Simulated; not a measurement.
# Er2Cs2Se6Tm2, r2SCAN: a self-consistent calculation at fixed positions

Program: an electronic-structure code (development build), plane waves with its own PAW datasets. The cell is a known structure type with other elements put in, at an estimated volume. It was generated, and needn't be a real material.

## Input

Lengths are in Å, energies in eV and positions fractional. Keys for the starting density, mixing and convergence are left out.

```yaml
crystal:
  lattice:
    - [4.147028, 0.0, 0.0]
    - [2.073514, -7.966452, 0.0]
    - [0.0, 0.0, -10.937653]
  atoms:
    - { symbol: Er, position: [0.0, 0.0, 0.0] }
    - { symbol: Er, position: [0.0, 0.0, 0.5] }
    - { symbol: Cs, position: [0.74114, 0.51772, 0.75] }
    - { symbol: Cs, position: [0.25886, 0.48228, 0.25] }
    - { symbol: Se, position: [0.38191, 0.23618, 0.94343] }
    - { symbol: Se, position: [0.61809, 0.76382, 0.44343] }
    - { symbol: Se, position: [0.61809, 0.76382, 0.05657] }
    - { symbol: Se, position: [0.38191, 0.23618, 0.55657] }
    - { symbol: Se, position: [0.05438, 0.89124, 0.75] }
    - { symbol: Se, position: [0.94562, 0.10876, 0.25] }
    - { symbol: Tm, position: [0.4595, 0.081, 0.75] }
    - { symbol: Tm, position: [0.5405, 0.919, 0.25] }
kpoints:
  mp_grid: { grid: [5, 3, 2], shift: [0.5, 0.0, 0.5] }
magnetization:
  spin_polarized: false
scf:
  occupations: { method: fermi_dirac, width: 0.0719 }
  lower_state_search: standard
hamiltonian:
  pseudopotentials: { kind: paw }
  xc: r2scan
basis:
  ecutwfc: 500
```

## Result

- Free energy: -94297.7485 eV per cell, -7858.1457 eV per atom (its zero depends on the PAW datasets)
- Energy extrapolated to zero smearing: -94297.2602 eV per cell
- Valence electrons: 204
- k-points at the start of the run: 15 (the crystal's symmetry wasn't imposed)
- Spin: not polarised

Electrons near each atom are the smooth valence density's integral over a sphere (radii in Å: Er 1.40, Cs 1.40, Se 1.40, Tm 1.40). The spheres may overlap, only waves up to 11 Å⁻¹ are summed, and the values aren't ionic charges.

| Atom | Electrons |
|---|---|
| Er 1 | 19.93 |
| Er 2 | 19.93 |
| Cs 3 | 6.68 |
| Cs 4 | 6.68 |
| Se 5 | 15.26 |
| Se 6 | 15.26 |
| Se 7 | 15.26 |
| Se 8 | 15.26 |
| Se 9 | 15.37 |
| Se 10 | 15.37 |
| Tm 11 | 21.32 |
| Tm 12 | 21.32 |

Long-wave Fourier components of the smooth valence density, as its integral over the cell times exp(-iG·r), in electrons:

| h k l | d, Å | Re | Im |
|---|---|---|---|
| 0 1 0 | 7.966 | 91.9 | 0.00 |
| 0 1 1 | 6.439 | 20.5 | 0.00 |
| 0 1 -1 | 6.439 | -20.5 | 0.00 |
| 0 0 2 | 5.469 | 0.18 | 0.00 |
| 0 1 2 | 4.509 | -4.43 | 0.00 |
| 0 1 -2 | 4.509 | -4.43 | 0.00 |
| 1 0 0 | 4.013 | -15.6 | 0.00 |
| 1 1 0 | 4.013 | -15.6 | 0.00 |
| 0 2 0 | 3.983 | 16.5 | 0.00 |
| 1 0 1 | 3.768 | 20.3 | 0.00 |
| 1 0 -1 | 3.768 | -20.3 | 0.00 |
| 1 1 1 | 3.768 | -20.3 | 0.00 |
| 1 1 -1 | 3.768 | 20.3 | 0.00 |
| 0 2 1 | 3.743 | 10.6 | 0.00 |

This state isn't known to be the ground state.
